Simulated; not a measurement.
# Ta2Ni2Mg10, r2SCAN: a self-consistent calculation at fixed positions

Program: an electronic-structure code (development build), plane waves with its own PAW datasets. The cell is a known structure type with other elements put in, then strained and with its atoms displaced. It was generated, and needn't be a real material.

## Input

Lengths are in Å, energies in eV and positions fractional. Keys for the starting density, mixing and convergence are left out.

```yaml
crystal:
  lattice:
    - [4.382999, -0.039735, -0.113147]
    - [2.235771, -4.887917, -0.005877]
    - [0.348173, 0.140015, -12.757438]
  atoms:
    - { symbol: Ta, position: [0.601221, 0.804682, 0.741337] }
    - { symbol: Ta, position: [0.353993, 0.215139, 0.235412] }
    - { symbol: Ni, position: [0.352138, 0.370379, 0.738811] }
    - { symbol: Ni, position: [0.650692, 0.632689, 0.2588] }
    - { symbol: Mg, position: [0.884336, 0.163655, 0.854049] }
    - { symbol: Mg, position: [0.088628, 0.823047, 0.355806] }
    - { symbol: Mg, position: [0.130462, 0.790005, 0.137812] }
    - { symbol: Mg, position: [0.919972, 0.20212, 0.64394] }
    - { symbol: Mg, position: [0.23271, 0.576283, 0.918024] }
    - { symbol: Mg, position: [0.755552, 0.405767, 0.432681] }
    - { symbol: Mg, position: [0.767611, 0.401643, 0.071399] }
    - { symbol: Mg, position: [0.188745, 0.603297, 0.568716] }
    - { symbol: Mg, position: [0.468091, 0.041967, 0.01664] }
    - { symbol: Mg, position: [0.500987, 0.98959, 0.513356] }
kpoints:
  mp_grid: { grid: [5, 4, 2], shift: [0.5, 0.5, 0.5] }
magnetization:
  spin_polarized: false
scf:
  occupations: { method: fermi_dirac }
  lower_state_search: "off"
hamiltonian:
  pseudopotentials: { kind: paw }
  xc: r2scan
basis:
  ecutwfc: 500
```

## Result

- Free energy: -50838.7435 eV per cell, -3631.3388 eV per atom (its zero depends on the PAW datasets)
- Energy extrapolated to zero smearing: -50838.5897 eV per cell
- Valence electrons: 162
- k-points at the start of the run: 20
- Spin: not polarised

Electrons near each atom are the smooth valence density's integral over a sphere (radii in Å: Ta 1.40, Ni 1.38, Mg 1.40). The spheres may overlap, only waves up to 11 Å⁻¹ are summed, and the values aren't ionic charges.

| Atom | Electrons |
|---|---|
| Ta 1 | 10.78 |
| Ta 2 | 10.77 |
| Ni 3 | 17.63 |
| Ni 4 | 17.58 |
| Mg 5 | 9.04 |
| Mg 6 | 9.04 |
| Mg 7 | 9.07 |
| Mg 8 | 9.14 |
| Mg 9 | 9.01 |
| Mg 10 | 9.04 |
| Mg 11 | 9.06 |
| Mg 12 | 9.09 |
| Mg 13 | 9.02 |
| Mg 14 | 8.98 |

Long-wave Fourier components of the smooth valence density, as its integral over the cell times exp(-iG·r), in electrons:

| h k l | d, Å | Re | Im |
|---|---|---|---|
| 0 0 1 | 12.742 | -2.05 | 0.77 |
| 0 0 2 | 6.371 | -23.4 | -6.77 |
| 0 1 0 | 4.867 | -15.3 | -1.96 |
| 0 1 -1 | 4.580 | -19.9 | -5.10 |
| 0 1 1 | 4.513 | 22.0 | -3.03 |
| 0 0 3 | 4.247 | 2.42 | -1.39 |
| 1 1 0 | 4.021 | 3.63 | 0.45 |
| 1 0 0 | 3.964 | -15.8 | -3.45 |
| 0 1 -2 | 3.909 | 15.9 | -0.51 |
| 1 1 1 | 3.879 | -20.0 | 2.66 |
| 1 0 1 | 3.848 | 9.84 | -2.75 |
| 0 1 2 | 3.827 | 8.55 | -2.94 |
| 1 1 -1 | 3.792 | 23.4 | 2.39 |
| 1 0 -1 | 3.725 | -13.0 | -3.12 |

This state isn't known to be the ground state.
